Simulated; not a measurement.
# Si4I2, HSE06: a self-consistent calculation at fixed positions

Program: an electronic-structure code (development build), plane waves with its own PAW datasets. The cell is a known structure type with other elements put in, then strained and with its atoms displaced. It was generated, and needn't be a real material.

## Input

Lengths are in Å, energies in eV and positions fractional. Keys for the starting density, mixing and convergence are left out.

```yaml
crystal:
  lattice:
    - [0.033842, 4.386195, -0.063224]
    - [4.355028, 0.033842, -0.034381]
    - [2.251138, 2.31429, -7.315192]
  atoms:
    - { symbol: Si, position: [0.401739, 0.427863, 0.209021] }
    - { symbol: Si, position: [0.118535, 0.752795, 0.67482] }
    - { symbol: Si, position: [0.258526, 0.823713, 0.320064] }
    - { symbol: Si, position: [0.573631, 0.609005, 0.853267] }
    - { symbol: I, position: [0.980989, 0.984524, 0.011462] }
    - { symbol: I, position: [0.696122, 0.25399, 0.464052] }
kpoints:
  mp_grid: { grid: [3, 3, 2], shift: [0, 0, 0] }
magnetization:
  spin_polarized: false
scf:
  occupations: { method: fermi_dirac }
hamiltonian:
  pseudopotentials: { kind: paw }
  xc: hse06
basis:
  ecutwfc: 420
```

## Result

The hybrid ran on the mesh above. Its free energy and density were then corrected to a 4×4×3 mesh, by adding the change that a PBE run showed between the two meshes.

- Free energy: -17575.4707 eV per cell, -2929.2451 eV per atom (its zero depends on the PAW datasets)
- Valence electrons: 50
- k-points at the start of the run: 10
- Spin: not polarised

Electrons near each atom are the smooth valence density's integral over a sphere (radii in Å: Si 1.40, I 1.40). The spheres may overlap, only waves up to 11 Å⁻¹ are summed, and the values aren't ionic charges.

| Atom | Electrons |
|---|---|
| Si 1 | 3.40 |
| Si 2 | 3.07 |
| Si 3 | 3.30 |
| Si 4 | 3.04 |
| I 5 | 15.06 |
| I 6 | 15.09 |

Long-wave Fourier components of the smooth valence density, as its integral over the cell times exp(-iG·r), in electrons:

| h k l | d, Å | Re | Im |
|---|---|---|---|
| 0 0 1 | 7.263 | 0.28 | -5.09 |
| 1 0 1 | 4.231 | 14.9 | -6.76 |
| 0 1 1 | 4.189 | 6.29 | 11.3 |
| 1 0 0 | 4.165 | 6.30 | 9.72 |
| 0 1 0 | 4.153 | 9.80 | -7.18 |
| 0 0 2 | 3.632 | 18.2 | 4.06 |
| 1 0 2 | 3.297 | 3.28 | 7.91 |
| 0 1 2 | 3.263 | 15.3 | -11.5 |
| 0 1 -1 | 3.213 | 13.3 | 11.6 |
| 1 0 -1 | 3.205 | 11.9 | -8.53 |
| 1 1 1 | 3.113 | 1.57 | -4.72 |
| 1 -1 0 | 3.066 | 1.08 | -4.24 |
| 1 1 2 | 2.894 | 17.5 | 7.15 |
| 1 -1 1 | 2.834 | 19.1 | 5.52 |

This state isn't known to be the ground state.
